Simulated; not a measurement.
# Ag2F8Au2, r2SCAN: a self-consistent calculation at fixed positions

Program: an electronic-structure code (development build), plane waves with its own PAW datasets. The cell is a known structure type with other elements put in, at an estimated volume, with no exact symmetry. It was generated, and needn't be a real material.

## Input

Lengths are in Å, energies in eV and positions fractional. Keys for the starting density, mixing and convergence are left out.

```yaml
crystal:
  lattice:
    - [0.01797155, 5.9677732, -0.11376268]
    - [5.90795459, 0.01797155, -0.15093729]
    - [3.10392704, 3.09911766, -5.81984064]
  atoms:
    - { symbol: Ag, position: [0.270107, 0.259816, 0.487904] }
    - { symbol: Ag, position: [0.753606, 0.760803, 0.491842] }
    - { symbol: F, position: [0.545748, 0.054807, 0.233717] }
    - { symbol: F, position: [0.046409, 0.212372, 0.225368] }
    - { symbol: F, position: [0.206499, 0.721733, 0.242292] }
    - { symbol: F, position: [0.724708, 0.549118, 0.238771] }
    - { symbol: F, position: [0.947056, 0.779068, 0.764161] }
    - { symbol: F, position: [0.453971, 0.955513, 0.75034] }
    - { symbol: F, position: [0.290931, 0.447717, 0.764263] }
    - { symbol: F, position: [0.784083, 0.292084, 0.763189] }
    - { symbol: Au, position: [0.503602, 0.990826, 0.999693] }
    - { symbol: Au, position: [0.986517, 0.480977, 0.016894] }
kpoints:
  mp_grid: { grid: [4, 4, 3], shift: [0.5, 0.0, 0.0] }
magnetization:
  spin_polarized: false
scf:
  occupations: { method: fermi_dirac }
  lower_state_search: "off"
hamiltonian:
  pseudopotentials: { kind: paw }
  xc: r2scan
basis:
  ecutwfc: 500
```

## Result

- Free energy: -48004.1192 eV per cell, -4000.3433 eV per atom (its zero depends on the PAW datasets)
- Energy extrapolated to zero smearing: -48004.1189 eV per cell
- Valence electrons: 132
- k-points at the start of the run: 24
- Spin: not polarised

Electrons near each atom are the smooth valence density's integral over a sphere (radii in Å: Ag 1.40, F 0.96, Au 1.40). The spheres may overlap, only waves up to 11 Å⁻¹ are summed, and the values aren't ionic charges.

| Atom | Electrons |
|---|---|
| Ag 1 | 17.66 |
| Ag 2 | 17.67 |
| F 3 | 6.66 |
| F 4 | 6.79 |
| F 5 | 6.73 |
| F 6 | 6.73 |
| F 7 | 6.67 |
| F 8 | 6.64 |
| F 9 | 6.66 |
| F 10 | 6.71 |
| Au 11 | 18.07 |
| Au 12 | 18.33 |

Long-wave Fourier components of the smooth valence density, as the integral over the cell of the density times exp(-iG·r), in electrons:

| h k l | d, Å | Re | Im |
|---|---|---|---|
| 0 0 1 | 5.679 | 3.14 | -3.61 |
| 1 0 1 | 5.364 | 1.95 | -0.86 |
| 0 1 1 | 5.348 | -0.64 | -0.85 |
| 1 0 0 | 5.201 | -1.38 | 2.26 |
| 0 1 0 | 5.133 | 0.07 | -1.25 |
| 1 1 1 | 4.205 | -10.4 | -4.68 |
| 1 -1 0 | 4.186 | -10.7 | -0.39 |
| 1 1 2 | 3.485 | -55.1 | 0.91 |
| 1 -1 -1 | 3.384 | -52.0 | 1.91 |
| 1 -1 1 | 3.355 | -52.8 | 2.09 |
| 1 1 0 | 3.283 | -52.6 | 1.00 |
| 0 1 2 | 3.262 | -0.15 | 0.31 |
| 1 0 2 | 3.252 | -1.07 | -1.48 |
| 1 0 -1 | 3.143 | 2.31 | 3.42 |

This state isn't known to be the ground state.
